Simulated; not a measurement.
# SeLi2, a composed functional: a self-consistent calculation at fixed positions

Program: an electronic-structure code (development build), plane waves with its own PAW datasets. The cell is a known structure type with other elements put in, then strained and with its atoms displaced. It was generated, and needn't be a real material.

## Input

Lengths are in Å, energies in eV and positions fractional. Keys for the starting density, mixing and convergence are left out.

```yaml
crystal:
  lattice:
    - [-0.029264, 2.842654, 2.92741]
    - [2.866018, -0.025629, 2.923775]
    - [2.885782, 2.858784, -0.045393]
  atoms:
    - { symbol: Se, position: [0.987675, 0.008173, 0.018067] }
    - { symbol: Li, position: [0.243004, 0.234795, 0.266151] }
    - { symbol: Li, position: [0.766089, 0.742343, 0.734839] }
kpoints:
  mp_grid: { grid: [3, 3, 3], shift: [0, 0, 0] }
magnetization:
  spin_polarized: false
scf:
  occupations: { method: gaussian, width: 0.0116 }
hamiltonian:
  pseudopotentials: { kind: paw }
  xc:
    exchange: hjs_pbesol
    correlation: pbesol
    exx: { coeff: 0.333, omega: 0.25 }
basis:
  ecutwfc: 420
```

## Result

The hybrid ran on the mesh above. Its free energy and density were then corrected to a 5×5×5 mesh, by adding the change that a PBEsol run showed between the two meshes.

- Free energy: -5854.6898 eV per cell, -1951.5633 eV per atom (its zero depends on the PAW datasets)
- Valence electrons: 22
- k-points at the start of the run: 14
- Spin: not polarised

Electrons near each atom are the smooth valence density's integral over a sphere (radii in Å: Se 1.40, Li 1.40). The spheres may overlap, only waves up to 11 Å⁻¹ are summed, and the values aren't ionic charges.

| Atom | Electrons |
|---|---|
| Se 1 | 15.22 |
| Li 2 | 2.95 |
| Li 3 | 2.94 |

Long-wave Fourier components of the smooth valence density, as its integral over the cell times exp(-iG·r), in electrons:

| h k l | d, Å | Re | Im |
|---|---|---|---|
| 0 0 1 | 3.379 | 11.4 | -1.35 |
| 1 0 0 | 3.355 | 12.0 | 0.91 |
| 0 1 0 | 3.350 | 11.8 | -0.60 |
| 1 1 1 | 3.311 | 11.6 | -1.03 |
| 1 1 0 | 2.948 | 7.18 | 0.12 |
| 0 1 1 | 2.890 | 6.91 | -2.01 |
| 1 0 1 | 2.863 | 6.98 | -0.27 |
| 1 0 -1 | 2.081 | 10.9 | 1.45 |
| 0 1 -1 | 2.069 | 11.0 | 0.72 |
| 1 2 1 | 2.047 | 10.8 | -0.75 |
| 2 1 1 | 2.039 | 10.9 | -0.05 |
| 1 -1 0 | 2.038 | 10.8 | 0.70 |
| 1 1 2 | 2.031 | 10.7 | -1.45 |
| 1 1 -1 | 1.784 | 7.28 | 0.97 |

This state isn't known to be the ground state.
